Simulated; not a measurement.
# Ni2Si2Nd, PBE: a self-consistent calculation at fixed positions

Program: an electronic-structure code (development build), plane waves with its own PAW datasets. The cell is strained, with displaced atoms. It was generated, and needn't be a real material.

## Input

Lengths are in Å, energies in eV and positions fractional. Keys for the starting density, mixing and convergence are left out.

```yaml
crystal:
  lattice:
    - [0.015245, 3.908947, 0.000835]
    - [3.910513, 0.015245, -0.076876]
    - [2.054474, 1.961102, -4.667996]
  atoms:
    - { symbol: Ni, position: [0.740946, 0.246931, 0.514362] }
    - { symbol: Ni, position: [0.23789, 0.736554, 0.505621] }
    - { symbol: Si, position: [0.414216, 0.4006, 0.186483] }
    - { symbol: Si, position: [0.589064, 0.595899, 0.816994] }
    - { symbol: Nd, position: [0.006944, 0.99645, 0.004028] }
kpoints:
  mp_grid: { grid: [5, 5, 4], shift: [0.0, 0.0, 0.0] }
magnetization:
  spin_polarized: false
scf:
  occupations: { method: fermi_dirac }
  lower_state_search: "off"
hamiltonian:
  pseudopotentials: { kind: paw }
  xc: pbe
basis:
  ecutwfc: 420
```

## Result

- Free energy: -20279.9709 eV per cell, -4055.9942 eV per atom (its zero depends on the PAW datasets)
- Energy extrapolated to zero smearing: -20279.7133 eV per cell
- Valence electrons: 58
- k-points at the start of the run: 51
- Spin: not polarised

Electrons near each atom are the smooth valence density's integral over a sphere (radii in Å: Ni 1.38, Si 1.40, Nd 1.40). The spheres may overlap, only waves up to 11 Å⁻¹ are summed, and the values aren't ionic charges.

| Atom | Electrons |
|---|---|
| Ni 1 | 17.84 |
| Ni 2 | 17.83 |
| Si 3 | 4.40 |
| Si 4 | 4.45 |
| Nd 5 | 11.78 |

Long-wave Fourier components of the smooth valence density, as its integral over the cell times exp(-iG·r), in electrons:

| h k l | d, Å | Re | Im |
|---|---|---|---|
| 0 0 1 | 4.627 | -19.8 | 1.72 |
| 0 1 1 | 3.652 | 6.89 | -0.04 |
| 1 0 0 | 3.602 | 5.35 | -0.31 |
| 1 0 1 | 3.600 | 4.08 | -0.50 |
| 0 1 0 | 3.550 | 4.20 | 0.10 |
| 1 1 1 | 2.775 | -18.5 | -1.75 |
| 1 -1 0 | 2.753 | -18.6 | -0.80 |
| 0 1 2 | 2.469 | 2.67 | 0.02 |
| 1 0 -1 | 2.422 | 5.05 | -0.03 |
| 1 0 2 | 2.421 | 6.21 | -0.54 |
| 1 1 2 | 2.409 | 29.0 | -0.51 |
| 1 -1 -1 | 2.396 | 28.9 | 1.66 |
| 0 1 -1 | 2.376 | 4.59 | 0.23 |
| 1 1 0 | 2.351 | 28.3 | 2.70 |

This state isn't known to be the ground state.
